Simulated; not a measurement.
# La3Br3Ga, a composed functional: a self-consistent calculation at fixed positions

Program: an electronic-structure code (development build), plane waves with its own PAW datasets. The cell is strained, with displaced atoms. It was generated, and needn't be a real material.

## Input

Lengths are in Å, energies in eV and positions fractional. Keys for the starting density, mixing and convergence are left out.

```yaml
crystal:
  lattice:
    - [6.051069, -0.066476, 0.151118]
    - [-0.066476, 6.160695, 0.045855]
    - [0.151118, 0.045855, 6.141329]
  atoms:
    - { symbol: La, position: [0.510333, 0.496937, 0.996968] }
    - { symbol: La, position: [0.007522, 0.495687, 0.480879] }
    - { symbol: La, position: [0.477982, 0.003751, 0.498082] }
    - { symbol: Br, position: [0.49637, 0.004958, 0.997139] }
    - { symbol: Br, position: [0.0123, 0.494495, 0.01177] }
    - { symbol: Br, position: [0.00675, 0.003054, 0.517071] }
    - { symbol: Ga, position: [0.51322, 0.530676, 0.505686] }
kpoints:
  mp_grid: { grid: [3, 3, 3], shift: [0.5, 0.0, 0.5] }
magnetization:
  spin_polarized: false
scf:
  occupations: { method: fermi_dirac }
  lower_state_search: "off"
hamiltonian:
  pseudopotentials: { kind: paw }
  xc: { exchange: r2scan, correlation: pbe }
basis:
  ecutwfc: 500
```

## Result

- Free energy: -30970.2672 eV per cell, -4424.3239 eV per atom (its zero depends on the PAW datasets)
- Energy extrapolated to zero smearing: -30970.2319 eV per cell
- Valence electrons: 67
- k-points at the start of the run: 14
- Spin: not polarised

Electrons near each atom are the smooth valence density's integral over a sphere (radii in Å: La 1.40, Br 1.40, Ga 1.40). The spheres may overlap, only waves up to 11 Å⁻¹ are summed, and the values aren't ionic charges.

| Atom | Electrons |
|---|---|
| La 1 | 8.18 |
| La 2 | 8.19 |
| La 3 | 8.19 |
| Br 4 | 6.20 |
| Br 5 | 6.22 |
| Br 6 | 6.22 |
| Ga 7 | 12.17 |

Long-wave Fourier components of the smooth valence density, as its integral over the cell times exp(-iG·r), in electrons:

| h k l | d, Å | Re | Im |
|---|---|---|---|
| 0 1 0 | 6.159 | -14.4 | 1.24 |
| 0 0 1 | 6.135 | -14.5 | -0.23 |
| 1 0 0 | 6.044 | -14.5 | -0.82 |
| 1 0 1 | 4.417 | -0.19 | -0.69 |
| 0 1 1 | 4.381 | -0.32 | -0.97 |
| 1 -1 0 | 4.363 | 0.05 | 0.25 |
| 0 1 -1 | 4.313 | -0.03 | -3.23 |
| 1 1 0 | 4.267 | -0.22 | -3.90 |
| 1 0 -1 | 4.202 | 0.34 | 1.52 |
| 1 -1 1 | 3.598 | -5.87 | 1.00 |
| 1 1 1 | 3.581 | -5.42 | 5.21 |
| 1 -1 -1 | 3.515 | -5.97 | -2.48 |
| 1 1 -1 | 3.430 | -5.69 | 1.67 |
| 0 2 0 | 3.079 | 30.0 | -3.38 |

This state isn't known to be the ground state.
